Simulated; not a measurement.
# Fe2Li2As2, r2SCAN: a self-consistent calculation at fixed positions

Program: an electronic-structure code (development build), plane waves with its own PAW datasets. The cell matches entry 9008326 of the Crystallography Open Database, at 0.988 times its volume per atom.

## Input

Lengths are in Å, energies in eV and positions fractional. Keys for the starting density, mixing and convergence are left out.

```yaml
crystal:
  lattice:
    - [3.761086, 0.0, 0.0]
    - [0.0, 3.761086, 0.0]
    - [0.0, 0.0, 6.323923]
  atoms:
    - { symbol: Fe, position: [0.0, 0.0, 0.0] }
    - { symbol: Fe, position: [0.5, 0.5, 0.0] }
    - { symbol: Li, position: [0.5, 0.0, 0.76] }
    - { symbol: Li, position: [0.0, 0.5, 0.24] }
    - { symbol: As, position: [0.5, 0.0, 0.24] }
    - { symbol: As, position: [0.0, 0.5, 0.76] }
kpoints:
  mp_grid: { grid: [5, 5, 3], shift: [0.0, 0.0, 0.0] }
magnetization:
  spin_polarized: false
scf:
  occupations: { method: tetrahedron }
  lower_state_search: "off"
hamiltonian:
  pseudopotentials: { kind: paw }
  xc: r2scan
basis:
  ecutwfc: 500
```

## Result

- Free energy: -19111.8657 eV per cell, -3185.3109 eV per atom (its zero depends on the PAW datasets)
- Valence electrons: 68
- k-points at the start of the run: 12
- Spin: not polarised

Electrons near each atom are the smooth valence density's integral over a sphere (radii in Å: Fe 1.40, Li 1.40, As 1.40). The spheres may overlap, only waves up to 11 Å⁻¹ are summed, and the values aren't ionic charges.

| Atom | Electrons |
|---|---|
| Fe 1 | 16.12 |
| Fe 2 | 16.12 |
| Li 3 | 3.20 |
| Li 4 | 3.20 |
| As 5 | 14.32 |
| As 6 | 14.32 |

Long-wave Fourier components of the smooth valence density, as its integral over the cell times exp(-iG·r), in electrons:

| h k l | d, Å | Re | Im |
|---|---|---|---|
| 0 0 1 | 6.324 | 31.5 | 0.00 |
| 0 1 1 | 3.233 | 0.00 | -17.2 |
| 0 1 -1 | 3.233 | 0.00 | 17.2 |
| 1 0 1 | 3.233 | 0.00 | 17.2 |
| 1 0 -1 | 3.233 | 0.00 | -17.2 |
| 0 0 2 | 3.162 | -0.78 | 0.00 |
| 1 1 0 | 2.659 | -0.67 | 0.00 |
| 1 -1 0 | 2.659 | -0.67 | 0.00 |
| 1 1 1 | 2.451 | 18.7 | 0.00 |
| 1 1 -1 | 2.451 | 18.7 | 0.00 |
| 1 -1 1 | 2.451 | 18.7 | 0.00 |
| 1 -1 -1 | 2.451 | 18.7 | 0.00 |
| 0 1 2 | 2.420 | 0.00 | -1.61 |
| 0 1 -2 | 2.420 | 0.00 | 1.61 |

This state isn't known to be the ground state.
